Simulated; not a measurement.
# Se2RuLi, a composed functional: a self-consistent calculation at fixed positions

Program: an electronic-structure code (development build), plane waves with its own PAW datasets. The cell is a known structure type with other elements put in, at an estimated volume. It was generated, and needn't be a real material.

## Input

Lengths are in Å, energies in eV and positions fractional. Keys for the starting density, mixing and convergence are left out.

```yaml
crystal:
  lattice:
    - [1.752653, 3.035677, 0.0]
    - [-1.752653, 3.035677, 0.0]
    - [0.0, -2.023784, 5.833045]
  atoms:
    - { symbol: Se, position: [0.2268, 0.2268, 0.6804] }
    - { symbol: Se, position: [0.7732, 0.7732, 0.3196] }
    - { symbol: Ru, position: [0.0, 0.0, 0.0] }
    - { symbol: Li, position: [0.5, 0.5, 0.5] }
kpoints:
  mp_grid: { grid: [6, 6, 3], shift: [0.0, 0.0, 0.0] }
magnetization:
  spin_polarized: false
scf:
  occupations: { method: fermi_dirac }
  lower_state_search: "off"
hamiltonian:
  pseudopotentials: { kind: paw }
  xc: { exchange: pbe, correlation: none }
basis:
  ecutwfc: 420
```

## Result

- Free energy: -16863.4695 eV per cell, -4215.8674 eV per atom (its zero depends on the PAW datasets)
- Energy extrapolated to zero smearing: -16863.3918 eV per cell
- Valence electrons: 51
- k-points at the start of the run: 34
- Spin: not polarised

Electrons near each atom are the smooth valence density's integral over a sphere (radii in Å: Se 1.40, Ru 1.40, Li 1.40). The spheres may overlap, only waves up to 11 Å⁻¹ are summed, and the values aren't ionic charges.

| Atom | Electrons |
|---|---|
| Se 1 | 15.18 |
| Se 2 | 15.18 |
| Ru 3 | 14.72 |
| Li 4 | 4.01 |

Long-wave Fourier components of the smooth valence density, as its integral over the cell times exp(-iG·r), in electrons:

| h k l | d, Å | Re | Im |
|---|---|---|---|
| 0 0 1 | 5.833 | -0.79 | 0.00 |
| 0 1 0 | 2.991 | 10.9 | 0.00 |
| 1 1 -1 | 2.991 | 10.9 | 0.00 |
| 1 0 0 | 2.991 | 10.9 | 0.00 |
| 0 0 2 | 2.917 | -2.46 | 0.00 |
| 0 1 -1 | 2.868 | -9.17 | 0.00 |
| 1 0 -1 | 2.868 | -9.17 | 0.00 |
| 1 1 0 | 2.868 | -9.17 | 0.00 |
| 0 1 1 | 2.494 | 25.5 | 0.00 |
| 1 0 1 | 2.494 | 25.5 | 0.00 |
| 1 1 -2 | 2.494 | 25.5 | 0.00 |
| 0 1 -2 | 2.293 | 17.4 | 0.00 |
| 1 0 -2 | 2.293 | 17.4 | 0.00 |
| 1 1 1 | 2.293 | 17.4 | 0.00 |

This state isn't known to be the ground state.
